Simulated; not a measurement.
# As2Ag2Mg2, PBE: a self-consistent calculation at fixed positions

Program: an electronic-structure code (development build), plane waves with its own PAW datasets. The cell is a known structure type with other elements put in, at an estimated volume. It was generated, and needn't be a real material.

## Input

Lengths are in Å, energies in eV and positions fractional. Keys for the starting density, mixing and convergence are left out.

```yaml
crystal:
  lattice:
    - [4.163172, 0.0, 0.0]
    - [-2.081586, 3.605417, 0.0]
    - [0.0, 0.0, 8.028524]
  atoms:
    - { symbol: As, position: [0.3333, 0.6667, 0.25] }
    - { symbol: As, position: [0.6666, 0.3333, 0.75] }
    - { symbol: Ag, position: [0.3333, 0.6667, 0.75] }
    - { symbol: Ag, position: [0.6666, 0.3333, 0.25] }
    - { symbol: Mg, position: [0.0, 0.0, 0.0] }
    - { symbol: Mg, position: [0.0, 0.0, 0.5] }
kpoints:
  mp_grid: { grid: [5, 5, 3], shift: [0.0, 0.0, 0.5] }
magnetization:
  spin_polarized: false
scf:
  occupations: { method: fermi_dirac }
  lower_state_search: "off"
hamiltonian:
  pseudopotentials: { kind: paw }
  xc: pbe
basis:
  ecutwfc: 420
```

## Result

- Free energy: -28741.0834 eV per cell, -4790.1806 eV per atom (its zero depends on the PAW datasets)
- Energy extrapolated to zero smearing: -28741.0583 eV per cell
- Valence electrons: 88
- k-points at the start of the run: 18
- Spin: not polarised

Electrons near each atom are the smooth valence density's integral over a sphere (radii in Å: As 1.40, Ag 1.40, Mg 1.40). The spheres may overlap, only waves up to 11 Å⁻¹ are summed, and the values aren't ionic charges.

| Atom | Electrons |
|---|---|
| As 1 | 14.34 |
| As 2 | 14.34 |
| Ag 3 | 18.41 |
| Ag 4 | 18.41 |
| Mg 5 | 8.69 |
| Mg 6 | 8.69 |

Long-wave Fourier components of the smooth valence density, as the integral over the cell of the density times exp(-iG·r), in electrons:

| h k l | d, Å | Re | Im |
|---|---|---|---|
| 0 0 2 | 4.014 | -37.7 | 0.00 |
| 0 1 0 | 3.605 | -10.3 | 0.00 |
| 1 0 0 | 3.605 | -10.3 | -0.01 |
| 1 -1 0 | 3.605 | -10.3 | -0.01 |
| 0 1 1 | 3.289 | -4.74 | 0.00 |
| 0 1 -1 | 3.289 | 4.74 | 0.00 |
| 1 0 1 | 3.289 | 4.74 | 0.00 |
| 1 0 -1 | 3.289 | -4.74 | 0.00 |
| 1 -1 1 | 3.289 | -4.74 | 0.00 |
| 1 -1 -1 | 3.289 | 4.74 | 0.00 |
| 0 1 2 | 2.682 | 34.1 | 0.00 |
| 0 1 -2 | 2.682 | 34.1 | 0.00 |
| 1 0 2 | 2.682 | 34.1 | 0.01 |
| 1 0 -2 | 2.682 | 34.1 | 0.01 |

This state isn't known to be the ground state.
